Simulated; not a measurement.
# ScPt, revPBE with spin-orbit coupling: a self-consistent calculation at fixed positions

Program: an electronic-structure code (development build), plane waves with its own PAW datasets. The cell is a known structure type with other elements put in, at an estimated volume. It was generated, and needn't be a real material.

## Input

Lengths are in Å, energies in eV and positions fractional. Keys for the starting density, mixing and convergence are left out.

```yaml
crystal:
  lattice:
    - [3.217837, 0.0, 0.0]
    - [0.0, 3.217837, 0.0]
    - [0.0, 0.0, 3.217837]
  atoms:
    - { symbol: Sc, position: [0.0, 0.0, 0.0] }
    - { symbol: Pt, position: [0.5, 0.5, 0.5] }
kpoints:
  mp_grid: { grid: [6, 6, 6], shift: [0.0, 0.0, 0.0] }
magnetization:
  noncollinear: true
  spin_orbit: true
scf:
  occupations: { method: fermi_dirac }
hamiltonian:
  pseudopotentials: { kind: paw_fr }
  xc: revpbe
basis:
  ecutwfc: 420
```

## Result

- Free energy: -14708.7037 eV per cell, -7354.3518 eV per atom (its zero depends on the PAW datasets)
- Energy extrapolated to zero smearing: -14708.6955 eV per cell
- Valence electrons: 29
- k-points at the start of the run: 20
- Spin: spinor wavefunctions, with every site's spin moment under 0.01 μB

Electrons near each atom are the smooth valence density's integral over a sphere (radii in Å: Sc 1.40, Pt 1.40). The spheres may overlap, only waves up to 11 Å⁻¹ are summed, and the values aren't ionic charges.

| Atom | Electrons |
|---|---|
| Sc 1 | 9.79 |
| Pt 2 | 17.12 |

Long-wave Fourier components of the smooth valence density, as its integral over the cell times exp(-iG·r), in electrons:

| h k l | d, Å | Re | Im |
|---|---|---|---|
| 0 0 1 | 3.218 | -4.88 | 0.00 |
| 0 1 0 | 3.218 | -4.88 | 0.00 |
| 1 0 0 | 3.218 | -4.88 | 0.00 |
| 0 1 1 | 2.275 | 12.6 | 0.00 |
| 0 1 -1 | 2.275 | 12.6 | 0.00 |
| 1 0 1 | 2.275 | 12.6 | 0.00 |
| 1 0 -1 | 2.275 | 12.6 | 0.00 |
| 1 1 0 | 2.275 | 12.6 | 0.00 |
| 1 -1 0 | 2.275 | 12.6 | 0.00 |
| 1 1 1 | 1.858 | -1.79 | 0.00 |
| 1 1 -1 | 1.858 | -1.79 | 0.00 |
| 1 -1 1 | 1.858 | -1.79 | 0.00 |
| 1 -1 -1 | 1.858 | -1.79 | 0.00 |
| 0 0 2 | 1.609 | 6.78 | 0.00 |

This state isn't known to be the ground state.
